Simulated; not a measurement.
# GeS4SrLi2, PBEsol: a self-consistent calculation at fixed positions

Program: an electronic-structure code (development build), plane waves with its own PAW datasets. The cell matches entry 1550651 of the Crystallography Open Database, at 0.992 times its volume per atom.

## Input

Lengths are in Å, energies in eV and positions fractional. Keys for the starting density, mixing and convergence are left out.

```yaml
crystal:
  lattice:
    - [-3.262381, 3.262381, 3.865288]
    - [3.262381, -3.262381, 3.865288]
    - [3.262381, 3.262381, -3.865288]
  atoms:
    - { symbol: Ge, position: [0.5, 0.5, 0.0] }
    - { symbol: S, position: [0.14205, 0.53335, 0.0] }
    - { symbol: S, position: [0.46665, 0.46665, 0.6087] }
    - { symbol: S, position: [0.53335, 0.14205, 0.0] }
    - { symbol: S, position: [0.85795, 0.85795, 0.3913] }
    - { symbol: Sr, position: [0.0, 0.0, 0.0] }
    - { symbol: Li, position: [0.75, 0.25, 0.5] }
    - { symbol: Li, position: [0.25, 0.75, 0.5] }
kpoints:
  mp_grid: { grid: [4, 4, 4], shift: [0.0, 0.0, 0.0] }
magnetization:
  spin_polarized: false
scf:
  occupations: { method: gaussian, width: 0.0276 }
  lower_state_search: "off"
hamiltonian:
  pseudopotentials: { kind: paw }
  xc: pbesol
total_charge: 1
basis:
  ecutwfc: 420
```

## Result

- Free energy: -11706.0228 eV per cell, -1463.2529 eV per atom (its zero depends on the PAW datasets)
- Energy extrapolated to zero smearing: -11706.0201 eV per cell
- Valence electrons: 53
- k-points at the start of the run: 13
- Spin: not polarised

Electrons near each atom are the smooth valence density's integral over a sphere (radii in Å: Ge 1.40, S 1.32, Sr 1.40, Li 1.40). The spheres may overlap, only waves up to 11 Å⁻¹ are summed, and the values aren't ionic charges.

| Atom | Electrons |
|---|---|
| Ge 1 | 13.43 |
| S 2 | 5.29 |
| S 3 | 5.29 |
| S 4 | 5.29 |
| S 5 | 5.29 |
| Sr 6 | 7.97 |
| Li 7 | 2.79 |
| Li 8 | 2.79 |

Long-wave Fourier components of the smooth valence density, as its integral over the cell times exp(-iG·r), in electrons:

| h k l | d, Å | Re | Im |
|---|---|---|---|
| 0 1 0 | 4.986 | -7.85 | 0.00 |
| 0 1 -1 | 4.986 | -7.85 | 0.00 |
| 1 0 0 | 4.986 | -7.85 | 0.00 |
| 1 0 -1 | 4.986 | -7.85 | 0.00 |
| 0 0 1 | 4.614 | 15.7 | 0.00 |
| 1 -1 0 | 4.614 | 15.7 | 0.00 |
| 1 1 -1 | 3.865 | 5.86 | 0.00 |
| 1 -1 1 | 3.262 | 9.60 | 0.00 |
| 1 -1 -1 | 3.262 | 9.60 | 0.00 |
| 0 2 -1 | 2.963 | 17.2 | -8.16 |
| 1 1 0 | 2.963 | 17.2 | 8.16 |
| 1 1 -2 | 2.963 | 17.2 | 8.16 |
| 2 0 -1 | 2.963 | 17.2 | -8.16 |
| 0 1 1 | 2.730 | -3.76 | -4.51 |

This state isn't known to be the ground state.
